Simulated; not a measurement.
# Te2OsSc6, a composed functional: a self-consistent calculation at fixed positions

Program: an electronic-structure code (development build), plane waves with its own PAW datasets. The cell matches entry 4344168 of the Crystallography Open Database, at 1.007 times its volume per atom.

## Input

Lengths are in Å, energies in eV and positions fractional. Keys for the starting density, mixing and convergence are left out.

```yaml
crystal:
  lattice:
    - [7.643722, 0.0, 0.0]
    - [-3.821861, 6.619661, 0.0]
    - [0.0, 0.0, 3.872471]
  atoms:
    - { symbol: Te, position: [0.3333, 0.6667, 0.0] }
    - { symbol: Te, position: [0.6667, 0.3333, 0.0] }
    - { symbol: Os, position: [0.0, 0.0, 0.5] }
    - { symbol: Sc, position: [0.6126, 0.0, 0.5] }
    - { symbol: Sc, position: [0.3874, 0.3874, 0.5] }
    - { symbol: Sc, position: [0.0, 0.6126, 0.5] }
    - { symbol: Sc, position: [0.2386, 0.0, 0.0] }
    - { symbol: Sc, position: [0.7614, 0.7614, 0.0] }
    - { symbol: Sc, position: [0.0, 0.2386, 0.0] }
kpoints:
  mp_grid: { grid: [3, 3, 5], shift: [0.0, 0.0, 0.0] }
magnetization:
  spin_polarized: false
scf:
  occupations: { method: fermi_dirac }
  lower_state_search: "off"
hamiltonian:
  pseudopotentials: { kind: paw }
  xc:
    exchange: { pbe: { weight: 1.0, kappa: 0.695, mu: 0.1197 } }
    correlation: { pbe: { weight: 1.0, beta: 0.0428 } }
basis:
  ecutwfc: 420
```

## Result

- Free energy: -37713.7533 eV per cell, -4190.4170 eV per atom (its zero depends on the PAW datasets)
- Energy extrapolated to zero smearing: -37713.5972 eV per cell
- Valence electrons: 114
- k-points at the start of the run: 12
- Spin: not polarised

Electrons near each atom are the smooth valence density's integral over a sphere (radii in Å: Te 1.40, Os 1.40, Sc 1.40). The spheres may overlap, only waves up to 11 Å⁻¹ are summed, and the values aren't ionic charges.

| Atom | Electrons |
|---|---|
| Te 1 | 14.28 |
| Te 2 | 14.28 |
| Os 3 | 14.98 |
| Sc 4 | 9.52 |
| Sc 5 | 9.52 |
| Sc 6 | 9.52 |
| Sc 7 | 9.73 |
| Sc 8 | 9.73 |
| Sc 9 | 9.73 |

Long-wave Fourier components of the smooth valence density, as its integral over the cell times exp(-iG·r), in electrons:

| h k l | d, Å | Re | Im |
|---|---|---|---|
| 0 1 0 | 6.620 | 6.23 | 0.00 |
| 1 0 0 | 6.620 | 6.23 | 0.00 |
| 1 -1 0 | 6.620 | 6.21 | 0.00 |
| 0 0 1 | 3.873 | 11.2 | 0.00 |
| 1 1 0 | 3.822 | 16.9 | 3.26 |
| 1 -2 0 | 3.822 | 16.9 | 3.26 |
| 2 -1 0 | 3.822 | 16.9 | -3.26 |
| 0 1 1 | 3.342 | -8.89 | 0.00 |
| 0 1 -1 | 3.342 | -8.89 | 0.00 |
| 1 0 1 | 3.342 | -8.89 | 0.00 |
| 1 0 -1 | 3.342 | -8.89 | 0.00 |
| 1 -1 1 | 3.342 | -8.89 | 0.00 |
| 1 -1 -1 | 3.342 | -8.89 | 0.00 |
| 0 2 0 | 3.310 | 1.92 | 0.00 |

This state isn't known to be the ground state.
